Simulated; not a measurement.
# WCu2S4, B3LYP: a self-consistent calculation at fixed positions

Program: an electronic-structure code (development build), plane waves with its own PAW datasets. The cell is strained, with displaced atoms. It was generated, and needn't be a real material.

## Input

Lengths are in Å, energies in eV and positions fractional. Keys for the starting density, mixing and convergence are left out.

```yaml
crystal:
  lattice:
    - [-0.046333, 5.528916, -0.052039]
    - [5.634798, -0.046333, -0.042375]
    - [2.833417, 2.789413, -4.740581]
  atoms:
    - { symbol: W, position: [0.025615, 0.01412, 0.012256] }
    - { symbol: Cu, position: [0.003553, 0.494858, 0.016442] }
    - { symbol: Cu, position: [0.518044, 0.029677, 0.985132] }
    - { symbol: S, position: [0.341801, 0.370651, 0.801216] }
    - { symbol: S, position: [0.650739, 0.104434, 0.232155] }
    - { symbol: S, position: [0.852585, 0.822261, 0.766393] }
    - { symbol: S, position: [0.118181, 0.626572, 0.271661] }
kpoints:
  mp_grid: { grid: [2, 2, 2], shift: [0, 0, 0] }
magnetization:
  spin_polarized: false
scf:
  occupations: { method: fermi_dirac }
hamiltonian:
  pseudopotentials: { kind: paw }
  xc: b3lyp
basis:
  ecutwfc: 420
```

## Result

The hybrid ran on the mesh above. Its free energy and density were then corrected to a 4×4×4 mesh, by adding the change that a BLYP run showed between the two meshes.

- Free energy: -27290.4514 eV per cell, -3898.6359 eV per atom (its zero depends on the PAW datasets)
- Valence electrons: 76
- k-points at the start of the run: 8
- Spin: not polarised

Electrons near each atom are the smooth valence density's integral over a sphere (radii in Å: W 1.40, Cu 1.40, S 1.32). The spheres may overlap, only waves up to 11 Å⁻¹ are summed, and the values aren't ionic charges.

| Atom | Electrons |
|---|---|
| W 1 | 12.92 |
| Cu 2 | 19.10 |
| Cu 3 | 18.94 |
| S 4 | 5.92 |
| S 5 | 5.72 |
| S 6 | 5.28 |
| S 7 | 5.44 |

Long-wave Fourier components of the smooth valence density, as its integral over the cell times exp(-iG·r), in electrons:

| h k l | d, Å | Re | Im |
|---|---|---|---|
| 0 1 1 | 4.865 | 9.90 | -4.75 |
| 1 0 1 | 4.805 | 9.35 | -4.50 |
| 0 1 0 | 4.796 | 9.51 | -3.30 |
| 1 0 0 | 4.722 | 11.3 | 0.33 |
| 0 0 1 | 4.692 | 45.5 | -1.15 |
| 1 -1 0 | 3.979 | -22.8 | -0.12 |
| 1 1 1 | 3.913 | -22.8 | 0.65 |
| 1 1 2 | 3.043 | -22.7 | -8.94 |
| 1 -1 1 | 3.039 | -19.9 | 9.36 |
| 1 -1 -1 | 3.030 | -21.5 | -10.4 |
| 1 1 0 | 2.968 | -23.2 | 12.3 |
| 0 2 1 | 2.817 | 25.4 | -7.41 |
| 2 0 1 | 2.764 | 24.9 | -6.55 |
| 0 1 2 | 2.754 | 6.51 | -1.70 |

This state isn't known to be the ground state.
